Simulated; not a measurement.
# Pb2Sb2O4Cl2, PBE: a self-consistent calculation at fixed positions

Program: an electronic-structure code (development build), plane waves with its own PAW datasets. The cell is strained, with displaced atoms. It was generated, and needn't be a real material.

## Input

Lengths are in Å, energies in eV and positions fractional. Keys for the starting density, mixing and convergence are left out.

```yaml
crystal:
  lattice:
    - [5.498444, -0.070411, -0.014336]
    - [2.826162, -6.141302, -0.009164]
    - [0.013939, -0.001776, -5.480867]
  atoms:
    - { symbol: Pb, position: [0.394808, 0.244659, 0.743579] }
    - { symbol: Pb, position: [0.603727, 0.775704, 0.231488] }
    - { symbol: Sb, position: [0.079405, 0.829574, 0.752961] }
    - { symbol: Sb, position: [0.906772, 0.17807, 0.262351] }
    - { symbol: O, position: [0.220858, 0.983008, 0.987362] }
    - { symbol: O, position: [0.783727, 0.991683, 0.500755] }
    - { symbol: O, position: [0.76567, 0.987002, 0.990695] }
    - { symbol: O, position: [0.185112, 0.026634, 0.490851] }
    - { symbol: Cl, position: [0.727702, 0.513551, 0.765498] }
    - { symbol: Cl, position: [0.257637, 0.491162, 0.263509] }
kpoints:
  mp_grid: { grid: [4, 3, 4], shift: [0.0, 0.5, 0.0] }
magnetization:
  spin_polarized: false
scf:
  occupations: { method: fermi_dirac }
  lower_state_search: "off"
hamiltonian:
  pseudopotentials: { kind: paw }
  xc: pbe
basis:
  ecutwfc: 420
```

## Result

- Free energy: -41212.5988 eV per cell, -4121.2599 eV per atom (its zero depends on the PAW datasets)
- Energy extrapolated to zero smearing: -41212.5988 eV per cell
- Valence electrons: 96
- k-points at the start of the run: 26
- Spin: not polarised

Electrons near each atom are the smooth valence density's integral over a sphere (radii in Å: Pb 1.40, Sb 1.40, O 0.95, Cl 1.28). The spheres may overlap, only waves up to 11 Å⁻¹ are summed, and the values aren't ionic charges.

| Atom | Electrons |
|---|---|
| Pb 1 | 11.81 |
| Pb 2 | 11.85 |
| Sb 3 | 13.31 |
| Sb 4 | 13.25 |
| O 5 | 5.70 |
| O 6 | 5.71 |
| O 7 | 5.68 |
| O 8 | 5.75 |
| Cl 9 | 6.20 |
| Cl 10 | 6.20 |

Long-wave Fourier components of the smooth valence density, as its integral over the cell times exp(-iG·r), in electrons:

| h k l | d, Å | Re | Im |
|---|---|---|---|
| 0 1 0 | 6.105 | 24.3 | 0.21 |
| 0 0 1 | 5.481 | 0.17 | 0.58 |
| 1 1 0 | 5.061 | 9.63 | 1.58 |
| 1 0 0 | 4.965 | 7.10 | 1.12 |
| 0 1 1 | 4.079 | -1.14 | 3.71 |
| 0 1 -1 | 4.077 | 0.84 | 4.25 |
| 1 1 1 | 3.727 | -16.5 | -0.33 |
| 1 1 -1 | 3.709 | 13.5 | -2.05 |
| 1 0 1 | 3.688 | 9.67 | 1.02 |
| 1 0 -1 | 3.672 | -15.0 | 0.82 |
| 1 2 0 | 3.311 | 11.8 | -0.97 |
| 1 -1 0 | 3.232 | 13.3 | 1.11 |
| 0 2 0 | 3.052 | -0.23 | 2.85 |
| 1 2 1 | 2.839 | -32.9 | 2.18 |

This state isn't known to be the ground state.
